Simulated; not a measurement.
# Er2H4, r2SCAN with spin-orbit coupling: a self-consistent calculation at fixed positions

Program: an electronic-structure code (development build), plane waves with its own PAW datasets. The cell matches entry 9009012 of the Crystallography Open Database, at 1.004 times its volume per atom.

## Input

Lengths are in Å, energies in eV and positions fractional. Keys for the starting density, mixing and convergence are left out.

```yaml
crystal:
  lattice:
    - [2.565186, 2.565186, 5.130372]
    - [5.130372, 2.565186, 2.565186]
    - [2.565186, 5.130372, 2.565186]
  atoms:
    - { symbol: Er, position: [0.0, 0.0, 0.0], spin: 3, spin_axis: [0.40825, 0.40825, 0.8165] }
    - { symbol: Er, position: [0.5, 0.5, 0.5], spin: 3, spin_axis: [0.40825, 0.40825, 0.8165] }
    - { symbol: H, position: [0.125, 0.125, 0.125] }
    - { symbol: H, position: [0.625, 0.625, 0.625] }
    - { symbol: H, position: [0.375, 0.375, 0.375] }
    - { symbol: H, position: [0.875, 0.875, 0.875] }
kpoints:
  mp_grid: { grid: [6, 6, 6], shift: [0.0, 0.0, 0.0] }
magnetization:
  noncollinear: true
  spin_orbit: true
scf:
  occupations: { method: fermi_dirac, width: 0.1184 }
hamiltonian:
  pseudopotentials: { kind: paw_fr }
  xc: r2scan
basis:
  ecutwfc: 500
```

## Result

- Free energy: -24223.8492 eV per cell, -4037.3082 eV per atom (its zero depends on the PAW datasets)
- Energy extrapolated to zero smearing: -24223.7875 eV per cell
- Valence electrons: 48
- k-points at the start of the run: 68
- Spin: spinor wavefunctions
- Total spin moment of the cell: about (2.3, 2.3, 4.7) μB

Electrons near each atom are the smooth valence density's integral over a sphere (radii in Å: Er 1.40, H 0.66). The spheres may overlap, only waves up to 11 Å⁻¹ are summed, and the values aren't ionic charges. The spin moments are the program's own, under a smooth weight round each atom that overlaps its neighbours', so an atom can show some of a neighbour's spin and they needn't add up to the total.

| Atom | Electrons | Spin moment (x, y, z), μB |
|---|---|---|
| Er 1 | 19.86 | 1.13, 1.13, 2.26 |
| Er 2 | 19.86 | 1.13, 1.13, 2.26 |
| H 3 | 0.71 | 0.05, 0.05, 0.09 |
| H 4 | 0.71 | 0.05, 0.05, 0.09 |
| H 5 | 0.71 | 0.05, 0.05, 0.09 |
| H 6 | 0.71 | 0.05, 0.05, 0.09 |

Long-wave Fourier components of the smooth valence density, as its integral over the cell times exp(-iG·r), in electrons:

| h k l | d, Å | Re | Im |
|---|---|---|---|
| 1 0 1 | 2.962 | 28.5 | 0.00 |
| 0 1 1 | 2.962 | 28.5 | 0.00 |
| 1 1 0 | 2.962 | 28.5 | 0.00 |
| 2 2 2 | 2.962 | 28.5 | 0.00 |
| 1 1 2 | 2.565 | 23.1 | 0.00 |
| 2 1 1 | 2.565 | 23.1 | 0.00 |
| 1 2 1 | 2.565 | 23.1 | 0.00 |
| 0 1 -1 | 1.814 | 19.7 | 0.00 |
| 1 -1 0 | 1.814 | 19.7 | 0.00 |
| 3 2 3 | 1.814 | 19.7 | 0.00 |
| 1 0 -1 | 1.814 | 19.7 | 0.00 |
| 3 3 2 | 1.814 | 19.7 | 0.00 |
| 2 3 3 | 1.814 | 19.7 | 0.00 |
| 0 0 2 | 1.547 | 14.0 | 0.00 |

This state isn't known to be the ground state. An open f shell has many self-consistent states, and a run often ends in a higher one.
